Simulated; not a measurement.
# Bi2Cd2Br2S4I8Be4, r2SCAN: a self-consistent calculation at fixed positions

Program: an electronic-structure code (development build), plane waves with its own PAW datasets. The cell is a stack of two films. It was generated, and needn't be a real material.

## Input

Lengths are in Å, energies in eV and positions fractional. Keys for the starting density, mixing and convergence are left out.

```yaml
crystal:
  lattice:
    - [8.032922, -0.223915, -0.072416]
    - [0.246339, -6.419718, -0.242708]
    - [-0.128305, 0.522145, 13.806098]
  atoms:
    - { symbol: Bi, position: [0.296612, 0.087872, 0.280277] }
    - { symbol: Bi, position: [0.671865, 0.04562, 0.076279] }
    - { symbol: Cd, position: [0.498172, 0.547508, 0.177548] }
    - { symbol: Cd, position: [0.989149, 0.546476, 0.184254] }
    - { symbol: Br, position: [0.055923, 0.927551, 0.054962] }
    - { symbol: Br, position: [0.909363, 0.243652, 0.300092] }
    - { symbol: S, position: [0.234477, 0.422907, 0.146373] }
    - { symbol: S, position: [0.746492, 0.739092, 0.211216] }
    - { symbol: S, position: [0.556961, 0.210377, 0.308893] }
    - { symbol: S, position: [0.44018, 0.919377, 0.043856] }
    - { symbol: I, position: [0.125596, 0.389741, 0.595378] }
    - { symbol: I, position: [0.604613, 0.89566, 0.871876] }
    - { symbol: I, position: [0.652906, 0.401549, 0.439855] }
    - { symbol: I, position: [0.151413, 0.902833, 0.740257] }
    - { symbol: I, position: [0.104963, 0.876608, 0.445431] }
    - { symbol: I, position: [0.621175, 0.39194, 0.752422] }
    - { symbol: I, position: [0.681089, 0.900657, 0.587998] }
    - { symbol: I, position: [0.161296, 0.372584, 0.888385] }
    - { symbol: Be, position: [0.870702, 0.644068, 0.516473] }
    - { symbol: Be, position: [0.40101, 0.139599, 0.824113] }
    - { symbol: Be, position: [0.887695, 0.141346, 0.525675] }
    - { symbol: Be, position: [0.392071, 0.632243, 0.817476] }
kpoints:
  mp_grid: { grid: [3, 3, 2], shift: [0.0, 0.5, 0.0] }
magnetization:
  spin_polarized: false
scf:
  occupations: { method: methfessel_paxton, width: 0.0184 }
  lower_state_search: "off"
hamiltonian:
  pseudopotentials: { kind: paw }
  xc: r2scan
basis:
  ecutwfc: 500
```

## Result

- Free energy: -111163.6041 eV per cell, -5052.8911 eV per atom (its zero depends on the PAW datasets)
- Energy extrapolated to zero smearing: -111163.6042 eV per cell
- Valence electrons: 252
- k-points at the start of the run: 10
- Spin: not polarised

Electrons near each atom are the smooth valence density's integral over a sphere (radii in Å: Bi 1.40, Cd 1.40, Br 1.40, S 1.32, I 1.40, Be 1.31). The spheres may overlap, only waves up to 11 Å⁻¹ are summed, and the values aren't ionic charges.

| Atom | Electrons |
|---|---|
| Bi 1 | 12.80 |
| Bi 2 | 12.99 |
| Cd 3 | 18.74 |
| Cd 4 | 19.06 |
| Br 5 | 6.03 |
| Br 6 | 6.17 |
| S 7 | 5.55 |
| S 8 | 5.40 |
| S 9 | 5.65 |
| S 10 | 5.67 |
| I 11 | 15.07 |
| I 12 | 15.24 |
| I 13 | 15.27 |
| I 14 | 15.07 |
| I 15 | 15.12 |
| I 16 | 15.11 |
| I 17 | 15.14 |
| I 18 | 15.08 |
| Be 19 | 1.50 |
| Be 20 | 1.55 |
| Be 21 | 1.33 |
| Be 22 | 1.35 |

Long-wave Fourier components of the smooth valence density, as its integral over the cell times exp(-iG·r), in electrons:

| h k l | d, Å | Re | Im |
|---|---|---|---|
| 0 0 1 | 13.775 | 1.80 | -16.4 |
| 1 0 0 | 8.018 | -7.12 | 1.82 |
| 1 0 -1 | 6.973 | -20.6 | -4.90 |
| 0 0 2 | 6.888 | -25.9 | -18.2 |
| 1 0 1 | 6.887 | -13.0 | -6.04 |
| 0 1 0 | 6.397 | -4.05 | -4.12 |
| 0 1 -1 | 5.975 | 1.51 | -11.1 |
| 0 1 1 | 5.643 | -1.76 | 23.9 |
| 1 0 -2 | 5.262 | 0.08 | 18.4 |
| 1 0 2 | 5.188 | 17.5 | 5.10 |
| 1 1 0 | 5.167 | -12.3 | 5.59 |
| 1 1 -1 | 4.953 | -22.3 | 11.4 |
| 0 1 -2 | 4.872 | 6.79 | -11.4 |
| 1 -1 0 | 4.849 | 0.55 | -3.01 |

This state isn't known to be the ground state.
